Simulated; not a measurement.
# S6CaBa2W, r2SCAN: a self-consistent calculation at fixed positions

Program: an electronic-structure code (development build), plane waves with its own PAW datasets. The cell is a known structure type with other elements put in, at an estimated volume. It was generated, and needn't be a real material.

## Input

Lengths are in Å, energies in eV and positions fractional. Keys for the starting density, mixing and convergence are left out.

```yaml
crystal:
  lattice:
    - [0.0, 6.72540037, 0.0]
    - [6.72540037, 0.0, 0.0]
    - [3.36270068, 3.36270068, -4.76165173]
  atoms:
    - { symbol: S, position: [0.275, 0.211, 0.0] }
    - { symbol: S, position: [0.211, 0.725, 0.0] }
    - { symbol: S, position: [0.725, 0.789, 0.0] }
    - { symbol: S, position: [0.789, 0.275, 0.0] }
    - { symbol: Ca, position: [0.5, 0.5, 0.0] }
    - { symbol: Ba, position: [0.75, 0.25, 0.5] }
    - { symbol: Ba, position: [0.25, 0.75, 0.5] }
    - { symbol: W, position: [0.0, 0.0, 0.0] }
    - { symbol: S, position: [0.223, 0.223, 0.554] }
    - { symbol: S, position: [0.777, 0.777, 0.446] }
kpoints:
  mp_grid: { grid: [4, 4, 4], shift: [0.0, 0.0, 0.0] }
magnetization:
  spin_polarized: false
scf:
  occupations: { method: fermi_dirac }
  lower_state_search: "off"
hamiltonian:
  pseudopotentials: { kind: paw }
  xc: r2scan
basis:
  ecutwfc: 500
```

## Result

- Free energy: -29596.8051 eV per cell, -2959.6805 eV per atom (its zero depends on the PAW datasets)
- Energy extrapolated to zero smearing: -29596.7947 eV per cell
- Valence electrons: 80
- k-points at the start of the run: 14
- Spin: not polarised

Electrons near each atom are the smooth valence density's integral over a sphere (radii in Å: S 1.32, Ca 1.40, Ba 1.40, W 1.40). The spheres may overlap, only waves up to 11 Å⁻¹ are summed, and the values aren't ionic charges.

| Atom | Electrons |
|---|---|
| S 1 | 5.57 |
| S 2 | 5.57 |
| S 3 | 5.57 |
| S 4 | 5.57 |
| Ca 5 | 8.95 |
| Ba 6 | 7.35 |
| Ba 7 | 7.35 |
| W 8 | 13.09 |
| S 9 | 5.70 |
| S 10 | 5.70 |

Long-wave Fourier components of the smooth valence density, as its integral over the cell times exp(-iG·r), in electrons:

| h k l | d, Å | Re | Im |
|---|---|---|---|
| 0 1 0 | 5.494 | 5.49 | 0.00 |
| 0 1 1 | 5.494 | 5.49 | 0.00 |
| 1 0 0 | 5.494 | 5.49 | 0.00 |
| 1 0 1 | 5.494 | 5.49 | 0.00 |
| 0 0 1 | 4.762 | 15.3 | 0.00 |
| 1 1 1 | 4.756 | 13.8 | 0.00 |
| 1 -1 0 | 4.756 | 13.8 | 0.00 |
| 1 1 0 | 3.365 | 16.0 | 0.00 |
| 1 -1 1 | 3.365 | 16.0 | 0.00 |
| 1 -1 -1 | 3.365 | 16.0 | 0.00 |
| 1 1 2 | 3.365 | 16.0 | 0.00 |
| 0 2 1 | 3.363 | 17.1 | 0.00 |
| 2 0 1 | 3.363 | 17.1 | 0.00 |
| 0 1 -1 | 2.871 | -0.65 | 0.00 |

This state isn't known to be the ground state.
